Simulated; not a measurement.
# YbInAg2, r2SCAN: a self-consistent calculation at fixed positions

Program: an electronic-structure code (development build), plane waves with its own PAW datasets. The cell is a known structure type with other elements put in, at an estimated volume. It was generated, and needn't be a real material.

## Input

Lengths are in Å, energies in eV and positions fractional. Keys for the starting density, mixing and convergence are left out.

```yaml
crystal:
  lattice:
    - [0.0, 3.406822, 3.406822]
    - [3.406822, 0.0, 3.406822]
    - [3.406822, 3.406822, 0.0]
  atoms:
    - { symbol: Yb, position: [0.5, 0.5, 0.5] }
    - { symbol: In, position: [0.0, 0.0, 0.0] }
    - { symbol: Ag, position: [0.25, 0.25, 0.25] }
    - { symbol: Ag, position: [0.75, 0.75, 0.75] }
kpoints:
  mp_grid: { grid: [5, 5, 5], shift: [0.0, 0.0, 0.0] }
magnetization:
  spin_polarized: false
scf:
  occupations: { method: fermi_dirac }
  lower_state_search: "off"
hamiltonian:
  pseudopotentials: { kind: paw }
  xc: r2scan
basis:
  ecutwfc: 500
```

## Result

- Free energy: -34626.9048 eV per cell, -8656.7262 eV per atom (its zero depends on the PAW datasets)
- Energy extrapolated to zero smearing: -34626.8261 eV per cell
- Valence electrons: 75
- k-points at the start of the run: 10
- Spin: not polarised

Electrons near each atom are the smooth valence density's integral over a sphere (radii in Å: Yb 1.40, In 1.40, Ag 1.40). The spheres may overlap, only waves up to 11 Å⁻¹ are summed, and the values aren't ionic charges.

| Atom | Electrons |
|---|---|
| Yb 1 | 22.12 |
| In 2 | 11.55 |
| Ag 3 | 18.18 |
| Ag 4 | 18.18 |

Long-wave Fourier components of the smooth valence density, as its integral over the cell times exp(-iG·r), in electrons:

| h k l | d, Å | Re | Im |
|---|---|---|---|
| 0 0 1 | 3.934 | -9.53 | 0.00 |
| 0 1 0 | 3.934 | -9.53 | 0.00 |
| 1 0 0 | 3.934 | -9.53 | 0.00 |
| 1 1 1 | 3.934 | -9.53 | 0.00 |
| 0 1 1 | 3.407 | -1.49 | 0.00 |
| 1 0 1 | 3.407 | -1.49 | 0.00 |
| 1 1 0 | 3.407 | -1.49 | 0.00 |
| 0 1 -1 | 2.409 | 41.0 | 0.00 |
| 1 0 -1 | 2.409 | 41.0 | 0.00 |
| 1 1 2 | 2.409 | 41.0 | 0.00 |
| 1 2 1 | 2.409 | 41.0 | 0.00 |
| 1 -1 0 | 2.409 | 41.0 | 0.00 |
| 2 1 1 | 2.409 | 41.0 | 0.00 |
| 0 1 2 | 2.054 | -7.37 | 0.00 |

This state isn't known to be the ground state.
